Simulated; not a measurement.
# Ga4Na, PBE0: a self-consistent calculation at fixed positions

Program: an electronic-structure code (development build), plane waves with its own PAW datasets. The cell matches entry 2106081 of the Crystallography Open Database, at 0.985 times its volume per atom.

## Input

Lengths are in Å, energies in eV and positions fractional. Keys for the starting density, mixing and convergence are left out.

```yaml
crystal:
  lattice:
    - [0.0, 4.201365, 0.0]
    - [4.201365, 0.0, 0.0]
    - [2.100683, 2.100683, -5.566337]
  atoms:
    - { symbol: Ga, position: [0.381, 0.381, 0.238] }
    - { symbol: Ga, position: [0.619, 0.619, 0.762] }
    - { symbol: Na, position: [0.0, 0.0, 0.0] }
    - { symbol: Ga, position: [0.75, 0.25, 0.5] }
    - { symbol: Ga, position: [0.25, 0.75, 0.5] }
kpoints:
  mp_grid: { grid: [3, 3, 2], shift: [0, 0, 0] }
magnetization:
  spin_polarized: false
scf:
  occupations: { method: methfessel_paxton, width: 0.1423 }
hamiltonian:
  pseudopotentials: { kind: paw }
  xc: pbe0
basis:
  ecutwfc: 420
```

## Result

The hybrid ran on the mesh above. Its free energy and density were then corrected to a 5×5×3 mesh, by adding the change that a PBE run showed between the two meshes.

- Free energy: -16621.2298 eV per cell, -3324.2460 eV per atom (its zero depends on the PAW datasets)
- Valence electrons: 61
- k-points at the start of the run: 8
- Spin: not polarised

Electrons near each atom are the smooth valence density's integral over a sphere (radii in Å: Ga 1.40, Na 1.40). The spheres may overlap, only waves up to 11 Å⁻¹ are summed, and the values aren't ionic charges.

| Atom | Electrons |
|---|---|
| Ga 1 | 12.16 |
| Ga 2 | 12.16 |
| Na 3 | 8.24 |
| Ga 4 | 12.10 |
| Ga 5 | 12.10 |

Long-wave Fourier components of the smooth valence density, as its integral over the cell times exp(-iG·r), in electrons:

| h k l | d, Å | Re | Im |
|---|---|---|---|
| 0 0 1 | 5.566 | -13.2 | 0.00 |
| 0 1 1 | 3.931 | -7.88 | 0.00 |
| 1 0 1 | 3.931 | -7.88 | 0.00 |
| 0 1 0 | 3.931 | -7.87 | 0.00 |
| 1 0 0 | 3.931 | -7.87 | 0.00 |
| 1 1 1 | 2.971 | 6.55 | 0.00 |
| 1 -1 0 | 2.971 | 6.56 | 0.00 |
| 0 0 2 | 2.783 | 6.59 | 0.00 |
| 0 1 2 | 2.781 | 17.3 | 0.00 |
| 1 0 2 | 2.781 | 17.3 | 0.00 |
| 0 1 -1 | 2.781 | 17.3 | 0.00 |
| 1 0 -1 | 2.781 | 17.3 | 0.00 |
| 1 1 0 | 2.621 | 24.3 | 0.00 |
| 1 1 2 | 2.621 | 24.3 | 0.00 |

This state isn't known to be the ground state.
